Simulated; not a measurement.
# Sc7Ag7, a composed functional: a self-consistent calculation at fixed positions

Program: an electronic-structure code (development build), plane waves with its own PAW datasets. The cell is a slab in vacuum. It was generated, and needn't be a real material.

## Input

Lengths are in Å, energies in eV and positions fractional. Keys for the starting density, mixing and convergence are left out.

```yaml
crystal:
  lattice:
    - [3.444295, 0.0, 0.0]
    - [-0.041992, -3.508812, 0.0]
    - [0.0, 0.0, 39.75528808]
  atoms:
    - { symbol: Sc, position: [0.532384, 0.511939, 0.21380804] }
    - { symbol: Sc, position: [0.446642, 0.554281, 0.30297274] }
    - { symbol: Sc, position: [0.474439, 0.534705, 0.3935891] }
    - { symbol: Sc, position: [0.451952, 0.540431, 0.47738171] }
    - { symbol: Sc, position: [0.497059, 0.54783, 0.5616368] }
    - { symbol: Sc, position: [0.423542, 0.527398, 0.65258233] }
    - { symbol: Sc, position: [0.416886, 0.530583, 0.73871783] }
    - { symbol: Ag, position: [0.975194, 0.064909, 0.2606946] }
    - { symbol: Ag, position: [0.998602, 0.001778, 0.35086987] }
    - { symbol: Ag, position: [0.992147, 0.02749, 0.43455138] }
    - { symbol: Ag, position: [0.914295, 0.099715, 0.52039885] }
    - { symbol: Ag, position: [0.931685, 0.135487, 0.60788806] }
    - { symbol: Ag, position: [0.940676, 0.049477, 0.70188503] }
    - { symbol: Ag, position: [0.911728, 0.080123, 0.78619197] }
kpoints:
  mp_grid: { grid: [5, 5, 1], shift: [0.5, 0.5, 0.0] }
magnetization:
  spin_polarized: false
scf:
  occupations: { method: fermi_dirac, width: 0.0166 }
  lower_state_search: "off"
hamiltonian:
  pseudopotentials: { kind: paw }
  xc:
    exchange: { pbe: { weight: 1.0, kappa: 1.276, mu: 0.187 } }
    correlation: pbesol
efield:
  axis: 3
  dipole_correction: true
basis:
  ecutwfc: 420
```

## Result

- Free energy: -67978.3592 eV per cell, -4855.5971 eV per atom (its zero depends on the PAW datasets)
- Energy extrapolated to zero smearing: -67978.3488 eV per cell
- Valence electrons: 210
- k-points at the start of the run: 13
- Spin: not polarised

Electrons near each atom are the smooth valence density's integral over a sphere (radii in Å: Sc 1.40, Ag 1.40). The spheres may overlap, only waves up to 11 Å⁻¹ are summed, and the values aren't ionic charges.

| Atom | Electrons |
|---|---|
| Sc 1 | 9.29 |
| Sc 2 | 9.38 |
| Sc 3 | 9.44 |
| Sc 4 | 9.45 |
| Sc 5 | 9.45 |
| Sc 6 | 9.37 |
| Sc 7 | 9.44 |
| Ag 8 | 18.12 |
| Ag 9 | 18.11 |
| Ag 10 | 18.18 |
| Ag 11 | 18.19 |
| Ag 12 | 18.13 |
| Ag 13 | 18.17 |
| Ag 14 | 17.93 |

Long-wave Fourier components of the smooth valence density, as its integral over the cell times exp(-iG·r), in electrons:

| h k l | d, Å | Re | Im |
|---|---|---|---|
| 0 0 1 | 39.755 | -103 | 3.77 |
| 0 0 2 | 19.878 | -33.6 | 4.91 |
| 0 0 3 | 13.252 | 14.5 | -5.50 |
| 0 0 4 | 9.939 | 28.7 | -3.47 |
| 0 0 5 | 7.951 | 4.85 | 0.95 |
| 0 0 6 | 6.626 | -18.1 | 2.06 |
| 0 0 7 | 5.679 | -8.57 | 6.13 |
| 0 0 8 | 4.969 | 5.77 | -0.91 |
| 0 0 9 | 4.417 | 3.14 | -11.8 |
| 0 0 10 | 3.975 | 8.35 | -9.48 |
| 0 0 11 | 3.614 | 2.25 | 44.2 |
| 0 1 0 | 3.509 | 38.7 | -27.1 |
| 0 1 1 | 3.495 | -5.23 | 17.7 |
| 0 1 -1 | 3.495 | -30.2 | 7.13 |

This state isn't known to be the ground state.
